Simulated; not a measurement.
# Mg2I4, PBE: a self-consistent calculation at fixed positions

Program: an electronic-structure code (development build), plane waves with its own PAW datasets. The cell is strained, with displaced atoms. It was generated, and needn't be a real material.

## Input

Lengths are in Å, energies in eV and positions fractional. Keys for the starting density, mixing and convergence are left out.

```yaml
crystal:
  lattice:
    - [5.931235, 3.512197, 0.012299]
    - [-1.992699, 3.539253, 0.024081]
    - [-0.009732, 0.040317, 6.635723]
  atoms:
    - { symbol: Mg, position: [0.043234, 0.947156, 0.984696] }
    - { symbol: Mg, position: [0.520346, 0.592566, 0.987661] }
    - { symbol: I, position: [0.157703, 0.537812, 0.735596] }
    - { symbol: I, position: [0.639925, 0.075587, 0.766974] }
    - { symbol: I, position: [0.348708, 0.983834, 0.243118] }
    - { symbol: I, position: [0.821112, 0.558405, 0.203867] }
kpoints:
  mp_grid: { grid: [3, 5, 3], shift: [0.0, 0.0, 0.5] }
magnetization:
  spin_polarized: false
scf:
  occupations: { method: gaussian, width: 0.0481 }
  lower_state_search: "off"
hamiltonian:
  pseudopotentials: { kind: paw }
  xc: pbe
basis:
  ecutwfc: 420
```

## Result

- Free energy: -33903.9407 eV per cell, -5650.6568 eV per atom (its zero depends on the PAW datasets)
- Energy extrapolated to zero smearing: -33903.9407 eV per cell
- Valence electrons: 88
- k-points at the start of the run: 23
- Spin: not polarised

Electrons near each atom are the smooth valence density's integral over a sphere (radii in Å: Mg 1.40, I 1.40). The spheres may overlap, only waves up to 11 Å⁻¹ are summed, and the values aren't ionic charges.

| Atom | Electrons |
|---|---|
| Mg 1 | 9.08 |
| Mg 2 | 9.24 |
| I 3 | 15.22 |
| I 4 | 15.24 |
| I 5 | 15.22 |
| I 6 | 15.26 |

Long-wave Fourier components of the smooth valence density, as its integral over the cell times exp(-iG·r), in electrons:

| h k l | d, Å | Re | Im |
|---|---|---|---|
| 1 0 0 | 6.891 | -3.91 | -0.91 |
| 0 0 1 | 6.635 | 23.1 | 2.05 |
| 1 0 1 | 4.788 | 1.19 | 5.17 |
| 1 0 -1 | 4.772 | -2.27 | 2.82 |
| 0 1 0 | 4.061 | 0.60 | 10.0 |
| 1 1 0 | 3.532 | -7.20 | -0.27 |
| 0 1 1 | 3.482 | 7.35 | 5.14 |
| 1 -1 0 | 3.466 | -14.3 | -8.62 |
| 2 0 0 | 3.446 | -3.79 | -7.75 |
| 0 1 -1 | 3.445 | -6.67 | 8.88 |
| 0 0 2 | 3.318 | -27.2 | -4.08 |
| 1 1 1 | 3.134 | -25.7 | 1.36 |
| 1 1 -1 | 3.103 | 45.6 | -14.3 |
| 1 -1 -1 | 3.083 | 39.9 | 3.89 |

This state isn't known to be the ground state.
